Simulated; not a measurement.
# SnHgK2Se4, a composed functional +U: a self-consistent calculation at fixed positions

Program: an electronic-structure code (development build), plane waves with its own PAW datasets. The cell matches entry 1535475 of the Crystallography Open Database, at 0.981 times its volume per atom.

## Input

Lengths are in Å, energies in eV and positions fractional. Keys for the starting density, mixing and convergence are left out.

```yaml
crystal:
  lattice:
    - [-4.00894, 4.00894, 3.45322]
    - [4.00894, -4.00894, 3.45322]
    - [4.00894, 4.00894, -3.45322]
  atoms:
    - { symbol: Sn, position: [0.5, 0.5, 0.0] }
    - { symbol: Hg, position: [0.0, 0.0, 0.0] }
    - { symbol: K, position: [0.5, 0.0, 0.5] }
    - { symbol: K, position: [0.0, 0.5, 0.5] }
    - { symbol: Se, position: [0.5641, 0.5641, 0.6556] }
    - { symbol: Se, position: [0.4359, 0.0915, 0.0] }
    - { symbol: Se, position: [0.9085, 0.9085, 0.3444] }
    - { symbol: Se, position: [0.0915, 0.4359, 0.0] }
kpoints:
  mp_grid: { grid: [4, 4, 3], shift: [0.0, 0.0, 0.0] }
magnetization:
  spin_polarized: false
scf:
  occupations: { method: fermi_dirac, width: 0.0529 }
  lower_state_search: "off"
hamiltonian:
  pseudopotentials: { kind: paw }
  xc: { exchange: { pbe: 0.67, slater: 0.33 }, correlation: vwn5 }
  hubbard:
    projectors: all-electron-ortho-atomic
    sites: [{ species: Hg, l: d, u_eff: 3.23 }]
basis:
  ecutwfc: 420
```

## Result

- Free energy: -44745.6115 eV per cell, -5593.2014 eV per atom (its zero depends on the PAW datasets)
- Energy extrapolated to zero smearing: -44745.6115 eV per cell
- Valence electrons: 116
- k-points at the start of the run: 17
- Spin: not polarised

Electrons near each atom are the smooth valence density's integral over a sphere (radii in Å: Sn 1.40, Hg 1.40, K 1.40, Se 1.40). The spheres may overlap, only waves up to 11 Å⁻¹ are summed, and the values aren't ionic charges.

| Atom | Electrons |
|---|---|
| Sn 1 | 12.35 |
| Hg 2 | 18.63 |
| K 3 | 7.82 |
| K 4 | 7.82 |
| Se 5 | 15.06 |
| Se 6 | 15.06 |
| Se 7 | 15.06 |
| Se 8 | 15.06 |

Eigenvalues of the Hubbard occupation matrices (for one spin):

- Hg 2 5d: 1.00 1.00 1.00 1.00 1.00

Long-wave Fourier components of the smooth valence density, as its integral over the cell times exp(-iG·r), in electrons:

| h k l | d, Å | Re | Im |
|---|---|---|---|
| 0 0 1 | 5.670 | 26.8 | 0.00 |
| 1 -1 0 | 5.670 | 26.8 | 0.00 |
| 0 1 0 | 5.233 | 3.38 | 0.00 |
| 0 1 -1 | 5.233 | 3.38 | 0.00 |
| 1 0 0 | 5.233 | 3.38 | 0.00 |
| 1 0 -1 | 5.233 | 3.38 | 0.00 |
| 1 -1 1 | 4.009 | 8.98 | 0.00 |
| 1 -1 -1 | 4.009 | 8.98 | 0.00 |
| 1 1 -1 | 3.453 | -12.9 | 0.00 |
| 0 1 1 | 3.182 | 5.63 | -33.1 |
| 0 1 -2 | 3.182 | 5.63 | -33.1 |
| 1 0 1 | 3.182 | 5.63 | -33.1 |
| 1 0 -2 | 3.182 | 5.63 | -33.1 |
| 1 -2 0 | 3.182 | 5.63 | -33.1 |

This state isn't known to be the ground state.
